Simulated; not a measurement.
# La2Si4C4, r2SCAN: a self-consistent calculation at fixed positions

Program: an electronic-structure code (development build), plane waves with its own PAW datasets. The cell is a known structure type with other elements put in, at an estimated volume. It was generated, and needn't be a real material.

## Input

Lengths are in Å, energies in eV and positions fractional. Keys for the starting density, mixing and convergence are left out.

```yaml
crystal:
  lattice:
    - [5.836145, 0.0, 0.0]
    - [0.0, 5.836145, 0.0]
    - [0.0, 0.0, 4.276851]
  atoms:
    - { symbol: La, position: [0.0, 0.0, 0.0] }
    - { symbol: La, position: [0.5, 0.5, 0.0] }
    - { symbol: Si, position: [0.3613, 0.8613, 0.5] }
    - { symbol: Si, position: [0.1387, 0.3613, 0.5] }
    - { symbol: Si, position: [0.6387, 0.1387, 0.5] }
    - { symbol: Si, position: [0.8613, 0.6387, 0.5] }
    - { symbol: C, position: [0.1601, 0.6601, 0.5] }
    - { symbol: C, position: [0.3399, 0.1601, 0.5] }
    - { symbol: C, position: [0.8399, 0.3399, 0.5] }
    - { symbol: C, position: [0.6601, 0.8399, 0.5] }
kpoints:
  mp_grid: { grid: [3, 3, 4], shift: [0.5, 0.5, 0.5] }
magnetization:
  spin_polarized: false
scf:
  occupations: { method: fermi_dirac }
  lower_state_search: "off"
hamiltonian:
  pseudopotentials: { kind: paw }
  xc: r2scan
basis:
  ecutwfc: 500
```

## Result

- Free energy: -16089.1287 eV per cell, -1608.9129 eV per atom (its zero depends on the PAW datasets)
- Energy extrapolated to zero smearing: -16089.0600 eV per cell
- Valence electrons: 54
- k-points at the start of the run: 6
- Spin: not polarised

Electrons near each atom are the smooth valence density's integral over a sphere (radii in Å: La 1.40, Si 1.40, C 1.06). The spheres may overlap, only waves up to 11 Å⁻¹ are summed, and the values aren't ionic charges.

| Atom | Electrons |
|---|---|
| La 1 | 8.31 |
| La 2 | 8.31 |
| Si 3 | 5.28 |
| Si 4 | 5.28 |
| Si 5 | 5.28 |
| Si 6 | 5.28 |
| C 7 | 4.43 |
| C 8 | 4.43 |
| C 9 | 4.43 |
| C 10 | 4.43 |

Long-wave Fourier components of the smooth valence density, as its integral over the cell times exp(-iG·r), in electrons:

| h k l | d, Å | Re | Im |
|---|---|---|---|
| 0 0 1 | 4.277 | -8.12 | 0.00 |
| 1 1 0 | 4.127 | 5.24 | 0.00 |
| 1 -1 0 | 4.127 | 5.24 | 0.00 |
| 1 1 1 | 2.970 | 12.4 | 0.00 |
| 1 1 -1 | 2.970 | 12.4 | 0.00 |
| 1 -1 1 | 2.970 | 12.4 | 0.00 |
| 1 -1 -1 | 2.970 | 12.4 | 0.00 |
| 0 2 0 | 2.918 | 2.67 | 0.00 |
| 2 0 0 | 2.918 | 2.67 | 0.00 |
| 1 2 0 | 2.610 | -4.40 | 0.00 |
| 1 -2 0 | 2.610 | 4.40 | 0.00 |
| 2 1 0 | 2.610 | 4.40 | 0.00 |
| 2 -1 0 | 2.610 | -4.40 | 0.00 |
| 0 2 1 | 2.410 | 8.63 | 0.00 |

This state isn't known to be the ground state.
